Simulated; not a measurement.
# NaNiTi2F11, r2SCAN: a self-consistent calculation at fixed positions

Program: an electronic-structure code (development build), plane waves with its own PAW datasets. The cell is a known structure type with other elements put in, at an estimated volume. It was generated, and needn't be a real material.

## Input

Lengths are in Å, energies in eV and positions fractional. Keys for the starting density, mixing and convergence are left out.

```yaml
crystal:
  lattice:
    - [4.48888715, 3.32851844, 0.0]
    - [4.48888715, -3.32851844, 0.0]
    - [3.39922708, 0.0, -6.89598146]
  atoms:
    - { symbol: Na, position: [0.0, 0.0, 0.0] }
    - { symbol: Ni, position: [0.0, 0.0, 0.5] }
    - { symbol: Ti, position: [0.50626, 0.50626, 0.76292] }
    - { symbol: Ti, position: [0.49374, 0.49374, 0.23708] }
    - { symbol: F, position: [0.5, 0.5, 0.5] }
    - { symbol: F, position: [0.3281, 0.6719, 0.0] }
    - { symbol: F, position: [0.6719, 0.3281, 0.0] }
    - { symbol: F, position: [0.2454, 0.2454, 0.351] }
    - { symbol: F, position: [0.7546, 0.7546, 0.649] }
    - { symbol: F, position: [0.2671, 0.2671, 0.8907] }
    - { symbol: F, position: [0.7329, 0.7329, 0.1093] }
    - { symbol: F, position: [0.2215, 0.8121, 0.6846] }
    - { symbol: F, position: [0.1879, 0.7785, 0.3154] }
    - { symbol: F, position: [0.7785, 0.1879, 0.3154] }
    - { symbol: F, position: [0.8121, 0.2215, 0.6846] }
kpoints:
  mp_grid: { grid: [4, 4, 3], shift: [0.0, 0.0, 0.5] }
magnetization:
  spin_polarized: false
scf:
  occupations: { method: fermi_dirac, width: 0.0852 }
  lower_state_search: "off"
hamiltonian:
  pseudopotentials: { kind: paw }
  xc: r2scan
basis:
  ecutwfc: 500
```

## Result

- Free energy: -21264.1578 eV per cell, -1417.6105 eV per atom (its zero depends on the PAW datasets)
- Energy extrapolated to zero smearing: -21264.0556 eV per cell
- Valence electrons: 128
- k-points at the start of the run: 17
- Spin: not polarised

Electrons near each atom are the smooth valence density's integral over a sphere (radii in Å: Na 1.40, Ni 1.38, Ti 1.40, F 0.96). The spheres may overlap, only waves up to 11 Å⁻¹ are summed, and the values aren't ionic charges.

| Atom | Electrons |
|---|---|
| Na 1 | 8.46 |
| Ni 2 | 17.50 |
| Ti 3 | 11.04 |
| Ti 4 | 11.04 |
| F 5 | 6.74 |
| F 6 | 6.73 |
| F 7 | 6.73 |
| F 8 | 6.71 |
| F 9 | 6.71 |
| F 10 | 6.69 |
| F 11 | 6.69 |
| F 12 | 6.71 |
| F 13 | 6.71 |
| F 14 | 6.71 |
| F 15 | 6.71 |

Long-wave Fourier components of the smooth valence density, as its integral over the cell times exp(-iG·r), in electrons:

| h k l | d, Å | Re | Im |
|---|---|---|---|
| 0 0 1 | 6.896 | -8.32 | 0.00 |
| 0 1 0 | 5.131 | -1.45 | 0.00 |
| 1 0 0 | 5.131 | -1.45 | 0.00 |
| 0 1 1 | 4.817 | -15.4 | 0.00 |
| 1 0 1 | 4.817 | -15.4 | 0.00 |
| 1 1 1 | 4.434 | -8.07 | 0.00 |
| 1 1 0 | 4.026 | 57.0 | 0.00 |
| 0 1 -1 | 3.653 | -10.1 | 0.00 |
| 1 0 -1 | 3.653 | -10.1 | 0.00 |
| 1 1 2 | 3.490 | 4.04 | 0.00 |
| 0 0 2 | 3.448 | 6.49 | 0.00 |
| 0 1 2 | 3.329 | 41.3 | 0.00 |
| 1 0 2 | 3.329 | 41.3 | 0.00 |
| 1 -1 0 | 3.329 | 38.7 | 0.00 |

This state isn't known to be the ground state.
